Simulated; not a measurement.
# Si2CeAg2, r2SCAN0: a self-consistent calculation at fixed positions

Program: an electronic-structure code (development build), plane waves with its own PAW datasets. The cell is strained, with displaced atoms. It was generated, and needn't be a real material.

## Input

Lengths are in Å, energies in eV and positions fractional. Keys for the starting density, mixing and convergence are left out.

```yaml
crystal:
  lattice:
    - [-0.022438, 4.288705, 0.043406]
    - [4.317414, -0.022438, -0.009132]
    - [2.158927, 2.078761, -5.395371]
  atoms:
    - { symbol: Si, position: [0.36788, 0.36465, 0.259093] }
    - { symbol: Si, position: [0.655954, 0.62543, 0.745571] }
    - { symbol: Ce, position: [0.000769, 0.047648, 0.006428] }
    - { symbol: Ag, position: [0.778394, 0.177309, 0.517479] }
    - { symbol: Ag, position: [0.256674, 0.776552, 0.509945] }
kpoints:
  mp_grid: { grid: [3, 3, 2], shift: [0, 0, 0] }
magnetization:
  spin_polarized: false
scf:
  occupations: { method: fermi_dirac }
hamiltonian:
  pseudopotentials: { kind: paw }
  xc: r2scan0
basis:
  ecutwfc: 500
```

## Result

The hybrid ran on the mesh above. Its free energy and density were then corrected to a 5×5×4 mesh, by adding the change that an r2SCAN run showed between the two meshes.

- Free energy: -23073.1889 eV per cell, -4614.6378 eV per atom (its zero depends on the PAW datasets)
- Valence electrons: 58
- k-points at the start of the run: 10
- Spin: not polarised

Electrons near each atom are the smooth valence density's integral over a sphere (radii in Å: Si 1.40, Ce 1.40, Ag 1.40). The spheres may overlap, only waves up to 11 Å⁻¹ are summed, and the values aren't ionic charges.

| Atom | Electrons |
|---|---|
| Si 1 | 3.36 |
| Si 2 | 3.52 |
| Ce 3 | 9.15 |
| Ag 4 | 18.46 |
| Ag 5 | 18.42 |

Long-wave Fourier components of the smooth valence density, as the integral over the cell of the density times exp(-iG·r), in electrons:

| h k l | d, Å | Re | Im |
|---|---|---|---|
| 0 0 1 | 5.412 | -24.7 | 2.51 |
| 0 1 1 | 4.016 | -5.05 | -2.83 |
| 1 0 0 | 4.014 | 6.21 | -0.07 |
| 0 1 0 | 4.004 | 12.7 | -0.76 |
| 1 0 1 | 3.959 | 0.89 | 0.52 |
| 1 -1 0 | 3.058 | -16.5 | 7.14 |
| 1 1 1 | 3.027 | -18.6 | -0.37 |
| 1 0 -1 | 2.788 | 4.20 | 0.08 |
| 0 1 2 | 2.774 | 11.0 | -1.60 |
| 0 1 -1 | 2.763 | -2.72 | -2.75 |
| 1 0 2 | 2.734 | 7.34 | -1.19 |
| 0 0 2 | 2.706 | 24.9 | -4.26 |
| 1 -1 -1 | 2.682 | 24.5 | -2.46 |
| 1 1 0 | 2.655 | 25.3 | -0.26 |

This state isn't known to be the ground state. Spin polarisation was switched off, and a magnetic state may lie much lower.
